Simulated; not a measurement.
# RuGeCa3, PBEsol: a self-consistent calculation at fixed positions

Program: an electronic-structure code (development build), plane waves with its own PAW datasets. The cell is a known structure type with other elements put in, at an estimated volume. It was generated, and needn't be a real material.

## Input

Lengths are in Å, energies in eV and positions fractional. Keys for the starting density, mixing and convergence are left out.

```yaml
crystal:
  lattice:
    - [4.852061, 0.0, 0.0]
    - [0.0, 4.852061, 0.0]
    - [0.0, 0.0, 4.852061]
  atoms:
    - { symbol: Ru, position: [0.5, 0.5, 0.5] }
    - { symbol: Ge, position: [0.0, 0.0, 0.0] }
    - { symbol: Ca, position: [0.0, 0.5, 0.5] }
    - { symbol: Ca, position: [0.5, 0.0, 0.5] }
    - { symbol: Ca, position: [0.5, 0.5, 0.0] }
kpoints:
  mp_grid: { grid: [4, 4, 4], shift: [0.0, 0.0, 0.0] }
magnetization:
  spin_polarized: false
scf:
  occupations: { method: fermi_dirac }
  lower_state_search: "off"
hamiltonian:
  pseudopotentials: { kind: paw }
  xc: pbesol
basis:
  ecutwfc: 420
```

## Result

- Free energy: -15448.9652 eV per cell, -3089.7930 eV per atom (its zero depends on the PAW datasets)
- Energy extrapolated to zero smearing: -15448.8746 eV per cell
- Valence electrons: 60
- k-points at the start of the run: 10
- Spin: not polarised

Electrons near each atom are the smooth valence density's integral over a sphere (radii in Å: Ru 1.40, Ge 1.40, Ca 1.40). The spheres may overlap, only waves up to 11 Å⁻¹ are summed, and the values aren't ionic charges.

| Atom | Electrons |
|---|---|
| Ru 1 | 15.78 |
| Ge 2 | 12.67 |
| Ca 3 | 8.92 |
| Ca 4 | 8.92 |
| Ca 5 | 8.92 |

Long-wave Fourier components of the smooth valence density, as its integral over the cell times exp(-iG·r), in electrons:

| h k l | d, Å | Re | Im |
|---|---|---|---|
| 0 0 1 | 4.852 | -8.95 | 0.00 |
| 0 1 0 | 4.852 | -8.95 | 0.00 |
| 1 0 0 | 4.852 | -8.95 | 0.00 |
| 0 1 1 | 3.431 | 15.2 | 0.00 |
| 0 1 -1 | 3.431 | 15.2 | 0.00 |
| 1 0 1 | 3.431 | 15.2 | 0.00 |
| 1 0 -1 | 3.431 | 15.2 | 0.00 |
| 1 1 0 | 3.431 | 15.2 | 0.00 |
| 1 -1 0 | 3.431 | 15.2 | 0.00 |
| 1 1 1 | 2.801 | 16.0 | 0.00 |
| 1 1 -1 | 2.801 | 16.0 | 0.00 |
| 1 -1 1 | 2.801 | 16.0 | 0.00 |
| 1 -1 -1 | 2.801 | 16.0 | 0.00 |
| 0 0 2 | 2.426 | 29.9 | 0.00 |

This state isn't known to be the ground state.
